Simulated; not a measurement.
# W2O2F2, PBE: a self-consistent calculation at fixed positions

Program: an electronic-structure code (development build), plane waves with its own PAW datasets. The cell is a known structure type with other elements put in, at an estimated volume. It was generated, and needn't be a real material.

## Input

Lengths are in Å, energies in eV and positions fractional. Keys for the starting density, mixing and convergence are left out.

```yaml
crystal:
  lattice:
    - [3.275686, 0.0, 0.0]
    - [0.0, 3.275686, 0.0]
    - [0.0, 0.0, 5.528851]
  atoms:
    - { symbol: W, position: [0.0, 0.5, 0.17] }
    - { symbol: W, position: [0.5, 0.0, 0.83] }
    - { symbol: O, position: [0.0, 0.0, 0.0] }
    - { symbol: O, position: [0.5, 0.5, 0.0] }
    - { symbol: F, position: [0.0, 0.5, 0.63] }
    - { symbol: F, position: [0.5, 0.0, 0.37] }
kpoints:
  mp_grid: { grid: [6, 6, 3], shift: [0.5, 0.5, 0.5] }
magnetization:
  spin_polarized: false
scf:
  occupations: { method: fermi_dirac }
  lower_state_search: "off"
hamiltonian:
  pseudopotentials: { kind: paw }
  xc: pbe
basis:
  ecutwfc: 420
```

## Result

- Free energy: -23511.6214 eV per cell, -3918.6036 eV per atom (its zero depends on the PAW datasets)
- Energy extrapolated to zero smearing: -23511.5501 eV per cell
- Valence electrons: 54
- k-points at the start of the run: 12
- Spin: not polarised

Electrons near each atom are the smooth valence density's integral over a sphere (radii in Å: W 1.40, O 0.95, F 0.96). The spheres may overlap, only waves up to 11 Å⁻¹ are summed, and the values aren't ionic charges.

| Atom | Electrons |
|---|---|
| W 1 | 13.56 |
| W 2 | 13.56 |
| O 3 | 6.22 |
| O 4 | 6.22 |
| F 5 | 6.67 |
| F 6 | 6.67 |

Long-wave Fourier components of the smooth valence density, as its integral over the cell times exp(-iG·r), in electrons:

| h k l | d, Å | Re | Im |
|---|---|---|---|
| 0 0 1 | 5.529 | 12.9 | 0.00 |
| 0 1 1 | 2.818 | 0.00 | 4.28 |
| 0 1 -1 | 2.818 | 0.00 | -4.28 |
| 1 0 1 | 2.818 | 0.00 | -4.28 |
| 1 0 -1 | 2.818 | 0.00 | 4.28 |
| 0 0 2 | 2.764 | 0.84 | 0.00 |
| 1 1 0 | 2.316 | -12.6 | 0.00 |
| 1 -1 0 | 2.316 | -12.6 | 0.00 |
| 1 1 1 | 2.136 | 7.99 | 0.00 |
| 1 1 -1 | 2.136 | 7.99 | 0.00 |
| 1 -1 1 | 2.136 | 7.99 | 0.00 |
| 1 -1 -1 | 2.136 | 7.99 | 0.00 |
| 0 1 2 | 2.113 | 0.00 | 16.0 |
| 0 1 -2 | 2.113 | 0.00 | -16.0 |

This state isn't known to be the ground state.
